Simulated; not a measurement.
# Au4Pb2Hf2S8, a composed functional: a self-consistent calculation at fixed positions

Program: an electronic-structure code (development build), plane waves with its own PAW datasets. The cell is a known structure type with other elements put in, at an estimated volume. It was generated, and needn't be a real material.

## Input

Lengths are in Å, energies in eV and positions fractional. Keys for the starting density, mixing and convergence are left out.

```yaml
crystal:
  lattice:
    - [0.0, 7.861707, 0.0]
    - [7.392661, -3.930853, 0.0]
    - [2.116061, 0.0, -6.054379]
  atoms:
    - { symbol: Au, position: [0.62371, 0.49846, 0.76947] }
    - { symbol: Au, position: [0.12525, 0.50154, 0.73053] }
    - { symbol: Au, position: [0.37629, 0.50154, 0.23053] }
    - { symbol: Au, position: [0.87475, 0.49846, 0.26947] }
    - { symbol: Pb, position: [0.62321, 0.0, 0.75] }
    - { symbol: Pb, position: [0.37679, 0.0, 0.25] }
    - { symbol: Hf, position: [0.12089, 0.0, 0.75] }
    - { symbol: Hf, position: [0.87911, 0.0, 0.25] }
    - { symbol: S, position: [0.1977, 0.1916, 0.9972] }
    - { symbol: S, position: [0.0061, 0.8084, 0.5028] }
    - { symbol: S, position: [0.8023, 0.8084, 0.0028] }
    - { symbol: S, position: [0.9939, 0.1916, 0.4972] }
    - { symbol: S, position: [0.4434, 0.2138, 0.5362] }
    - { symbol: S, position: [0.2296, 0.7862, 0.9638] }
    - { symbol: S, position: [0.5566, 0.7862, 0.4638] }
    - { symbol: S, position: [0.7704, 0.2138, 0.0362] }
kpoints:
  mp_grid: { grid: [3, 3, 3], shift: [0.0, 0.0, 0.5] }
magnetization:
  spin_polarized: false
scf:
  occupations: { method: fermi_dirac, width: 0.0338 }
  lower_state_search: "off"
hamiltonian:
  pseudopotentials: { kind: paw }
  xc: { exchange: { b88: 0.52, pbe: 0.48 }, correlation: pbesol }
basis:
  ecutwfc: 420
```

## Result

- Free energy: -115401.7531 eV per cell, -7212.6096 eV per atom (its zero depends on the PAW datasets)
- Energy extrapolated to zero smearing: -115401.7500 eV per cell
- Valence electrons: 204
- k-points at the start of the run: 10
- Spin: not polarised

Electrons near each atom are the smooth valence density's integral over a sphere (radii in Å: Au 1.40, Pb 1.40, Hf 1.40, S 1.32). The spheres may overlap, only waves up to 11 Å⁻¹ are summed, and the values aren't ionic charges.

| Atom | Electrons |
|---|---|
| Au 1 | 17.53 |
| Au 2 | 17.53 |
| Au 3 | 17.53 |
| Au 4 | 17.53 |
| Pb 5 | 11.98 |
| Pb 6 | 11.98 |
| Hf 7 | 24.26 |
| Hf 8 | 24.26 |
| S 9 | 5.45 |
| S 10 | 5.45 |
| S 11 | 5.45 |
| S 12 | 5.45 |
| S 13 | 5.35 |
| S 14 | 5.35 |
| S 15 | 5.35 |
| S 16 | 5.35 |

Long-wave Fourier components of the smooth valence density, as its integral over the cell times exp(-iG·r), in electrons:

| h k l | d, Å | Re | Im |
|---|---|---|---|
| 0 1 0 | 6.979 | 14.8 | 0.00 |
| 1 -1 0 | 6.850 | 22.1 | 0.00 |
| 1 0 0 | 6.850 | 22.1 | 0.00 |
| 1 0 1 | 4.952 | 16.1 | 0.00 |
| 1 -1 -1 | 4.952 | -16.1 | 0.00 |
| 1 0 -1 | 4.211 | -19.7 | 0.00 |
| 1 -1 1 | 4.211 | 19.7 | 0.00 |
| 1 -2 0 | 4.004 | 16.9 | 0.00 |
| 1 1 0 | 4.004 | 16.9 | 0.00 |
| 2 -1 0 | 3.931 | -0.62 | 0.00 |
| 1 1 1 | 3.886 | 20.1 | 0.00 |
| 1 -2 -1 | 3.886 | -20.1 | 0.00 |
| 0 2 0 | 3.489 | 86.3 | 0.00 |
| 2 -2 0 | 3.425 | 2.65 | 0.00 |

This state isn't known to be the ground state.
